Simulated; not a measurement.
# Ge2Ba2Tl2, a composed functional: a self-consistent calculation at fixed positions

Program: an electronic-structure code (development build), plane waves with its own PAW datasets. The cell is a known structure type with other elements put in, at an estimated volume. It was generated, and needn't be a real material.

## Input

Lengths are in Å, energies in eV and positions fractional. Keys for the starting density, mixing and convergence are left out.

```yaml
crystal:
  lattice:
    - [4.686995, 0.0, 0.0]
    - [-2.343498, 4.059062, 0.0]
    - [0.0, 0.0, 10.153228]
  atoms:
    - { symbol: Ge, position: [0.3333, 0.6667, 0.25] }
    - { symbol: Ge, position: [0.6666, 0.3333, 0.75] }
    - { symbol: Ba, position: [0.0, 0.0, 0.0] }
    - { symbol: Ba, position: [0.0, 0.0, 0.5] }
    - { symbol: Tl, position: [0.3333, 0.6667, 0.75] }
    - { symbol: Tl, position: [0.6666, 0.3333, 0.25] }
kpoints:
  mp_grid: { grid: [3, 3, 1], shift: [0, 0, 0] }
magnetization:
  spin_polarized: false
scf:
  occupations: { method: fermi_dirac }
hamiltonian:
  pseudopotentials: { kind: paw }
  xc: { exchange: pbe, correlation: pbe, exx: { coeff: 0.126 } }
basis:
  ecutwfc: 420
```

## Result

The hybrid ran on the mesh above. Its free energy and density were then corrected to a 5×5×2 mesh, by adding the change that a PBE run showed between the two meshes.

- Free energy: -43384.4978 eV per cell, -7230.7496 eV per atom (its zero depends on the PAW datasets)
- Valence electrons: 74
- k-points at the start of the run: 4
- Spin: not polarised

Electrons near each atom are the smooth valence density's integral over a sphere (radii in Å: Ge 1.40, Ba 1.40, Tl 1.40). The spheres may overlap, only waves up to 11 Å⁻¹ are summed, and the values aren't ionic charges.

| Atom | Electrons |
|---|---|
| Ge 1 | 12.87 |
| Ge 2 | 12.87 |
| Ba 3 | 7.40 |
| Ba 4 | 7.40 |
| Tl 5 | 11.42 |
| Tl 6 | 11.42 |

Long-wave Fourier components of the smooth valence density, as its integral over the cell times exp(-iG·r), in electrons:

| h k l | d, Å | Re | Im |
|---|---|---|---|
| 0 0 2 | 5.077 | -31.5 | 0.00 |
| 0 1 0 | 4.059 | -9.82 | 0.00 |
| 1 0 0 | 4.059 | -9.84 | -0.01 |
| 1 -1 0 | 4.059 | -9.84 | -0.01 |
| 0 1 1 | 3.769 | 4.09 | 0.00 |
| 0 1 -1 | 3.769 | -4.09 | 0.00 |
| 1 0 1 | 3.769 | -4.08 | 0.00 |
| 1 0 -1 | 3.769 | 4.08 | 0.00 |
| 1 -1 1 | 3.769 | 4.08 | 0.00 |
| 1 -1 -1 | 3.769 | -4.08 | 0.00 |
| 0 1 2 | 3.170 | 24.8 | 0.00 |
| 0 1 -2 | 3.170 | 24.8 | 0.00 |
| 1 0 2 | 3.170 | 24.8 | 0.01 |
| 1 0 -2 | 3.170 | 24.8 | 0.01 |

This state isn't known to be the ground state.
